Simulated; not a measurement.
# F6Cs2Pd, r2SCAN: a self-consistent calculation at fixed positions

Program: an electronic-structure code (development build), plane waves with its own PAW datasets. The cell is a known structure type with other elements put in, at an estimated volume. It was generated, and needn't be a real material.

## Input

Lengths are in Å, energies in eV and positions fractional. Keys for the starting density, mixing and convergence are left out.

```yaml
crystal:
  lattice:
    - [-3.134815, 3.134815, 4.430282]
    - [3.134815, -3.134815, 4.430282]
    - [3.134815, 3.134815, -4.430282]
  atoms:
    - { symbol: F, position: [0.199, 0.199, 0.0] }
    - { symbol: F, position: [0.801, 0.801, 0.0] }
    - { symbol: F, position: [0.197, 0.197, 0.394] }
    - { symbol: F, position: [0.197, 0.803, 0.0] }
    - { symbol: F, position: [0.803, 0.803, 0.606] }
    - { symbol: F, position: [0.803, 0.197, 0.0] }
    - { symbol: Cs, position: [0.75, 0.25, 0.5] }
    - { symbol: Cs, position: [0.25, 0.75, 0.5] }
    - { symbol: Pd, position: [0.0, 0.0, 0.0] }
kpoints:
  mp_grid: { grid: [4, 4, 4], shift: [0.0, 0.0, 0.0] }
magnetization:
  spin_polarized: true
  magnetic_field: -47.58
scf:
  occupations: { method: fermi_dirac, width: 0.0185 }
hamiltonian:
  pseudopotentials: { kind: paw }
  xc: r2scan
basis:
  ecutwfc: 500
```

## Result

- Free energy: -23217.4402 eV per cell, -2579.7156 eV per atom (its zero depends on the PAW datasets)
- Energy extrapolated to zero smearing: -23217.4402 eV per cell
- Valence electrons: 78
- k-points at the start of the run: 36 (the crystal's symmetry wasn't imposed)
- Spin: collinear, with every site's spin moment under 0.01 μB

Electrons near each atom are the smooth valence density's integral over a sphere (radii in Å: F 0.96, Cs 1.40, Pd 1.40). The spheres may overlap, only waves up to 11 Å⁻¹ are summed, and the values aren't ionic charges.

| Atom | Electrons |
|---|---|
| F 1 | 6.84 |
| F 2 | 6.84 |
| F 3 | 6.86 |
| F 4 | 6.86 |
| F 5 | 6.86 |
| F 6 | 6.86 |
| Cs 7 | 6.69 |
| Cs 8 | 6.69 |
| Pd 9 | 20.47 |

Long-wave Fourier components of the smooth valence density, as its integral over the cell times exp(-iG·r), in electrons:

| h k l | d, Å | Re | Im |
|---|---|---|---|
| 0 1 0 | 5.118 | 27.5 | 0.00 |
| 0 1 -1 | 5.118 | 27.5 | 0.00 |
| 1 0 0 | 5.118 | 27.5 | 0.00 |
| 1 0 -1 | 5.118 | 27.5 | 0.00 |
| 0 0 1 | 4.433 | 19.0 | 0.00 |
| 1 -1 0 | 4.433 | 19.0 | 0.00 |
| 1 1 -1 | 4.430 | 18.9 | 0.00 |
| 1 -1 1 | 3.135 | 11.7 | 0.00 |
| 1 -1 -1 | 3.135 | 11.7 | 0.00 |
| 0 2 -1 | 3.134 | 11.5 | 0.00 |
| 1 1 0 | 3.134 | 11.5 | 0.00 |
| 1 1 -2 | 3.134 | 11.5 | 0.00 |
| 2 0 -1 | 3.134 | 11.5 | 0.00 |
| 1 -2 1 | 2.673 | 8.22 | 0.00 |

This state isn't known to be the ground state.
